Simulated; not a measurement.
# Au2Rb2I6, r2SCAN: a self-consistent calculation at fixed positions

Program: an electronic-structure code (development build), plane waves with its own PAW datasets. The cell is strained, with displaced atoms. It was generated, and needn't be a real material.

## Input

Lengths are in Å, energies in eV and positions fractional. Keys for the starting density, mixing and convergence are left out.

```yaml
crystal:
  lattice:
    - [3.550089, 3.984697, 5.807623]
    - [3.293194, -3.914567, 5.907257]
    - [8.633106, 0.282578, 0.126358]
  atoms:
    - { symbol: Au, position: [0.008623, 0.958006, 0.994927] }
    - { symbol: Au, position: [0.550398, 0.472318, 0.493036] }
    - { symbol: Rb, position: [0.704177, 0.742285, 0.754666] }
    - { symbol: Rb, position: [0.315073, 0.201711, 0.243121] }
    - { symbol: I, position: [0.275451, 0.799801, 0.1758] }
    - { symbol: I, position: [0.203143, 0.718004, 0.791703] }
    - { symbol: I, position: [0.697644, 0.222236, 0.837634] }
    - { symbol: I, position: [0.794027, 0.342198, 0.154677] }
    - { symbol: I, position: [0.760573, 0.717728, 0.323219] }
    - { symbol: I, position: [0.323857, 0.243847, 0.676032] }
kpoints:
  mp_grid: { grid: [3, 3, 3], shift: [0.5, 0.0, 0.0] }
magnetization:
  spin_polarized: false
scf:
  occupations: { method: fermi_dirac }
  lower_state_search: "off"
hamiltonian:
  pseudopotentials: { kind: paw }
  xc: r2scan
basis:
  ecutwfc: 500
```

## Result

- Free energy: -78057.8347 eV per cell, -7805.7835 eV per atom (its zero depends on the PAW datasets)
- Energy extrapolated to zero smearing: -78057.8027 eV per cell
- Valence electrons: 158
- k-points at the start of the run: 14
- Spin: not polarised

Electrons near each atom are the smooth valence density's integral over a sphere (radii in Å: Au 1.40, Rb 1.40, I 1.40). The spheres may overlap, only waves up to 11 Å⁻¹ are summed, and the values aren't ionic charges.

| Atom | Electrons |
|---|---|
| Au 1 | 17.82 |
| Au 2 | 17.78 |
| Rb 3 | 7.45 |
| Rb 4 | 7.45 |
| I 5 | 15.10 |
| I 6 | 15.14 |
| I 7 | 15.08 |
| I 8 | 15.04 |
| I 9 | 15.12 |
| I 10 | 15.11 |

Long-wave Fourier components of the smooth valence density, as the integral over the cell of the density times exp(-iG·r), in electrons:

| h k l | d, Å | Re | Im |
|---|---|---|---|
| 0 0 1 | 7.377 | 14.5 | 1.29 |
| 0 1 0 | 6.606 | -4.97 | 3.15 |
| 1 1 1 | 6.470 | 0.92 | 5.25 |
| 1 0 0 | 6.443 | -8.68 | 5.64 |
| 1 0 1 | 5.976 | 46.8 | -7.57 |
| 1 1 0 | 5.805 | 39.2 | -0.15 |
| 0 1 1 | 5.625 | 43.6 | 6.62 |
| 0 1 -1 | 4.429 | 16.4 | -1.00 |
| 1 1 2 | 4.270 | 13.4 | -0.61 |
| 1 0 -1 | 4.191 | 18.9 | 3.57 |
| 1 -1 0 | 3.942 | 9.53 | -31.2 |
| 2 1 1 | 3.942 | 10.7 | 5.85 |
| 1 2 1 | 3.904 | 16.6 | 13.3 |
| 1 0 2 | 3.817 | -16.9 | 11.7 |

This state isn't known to be the ground state.
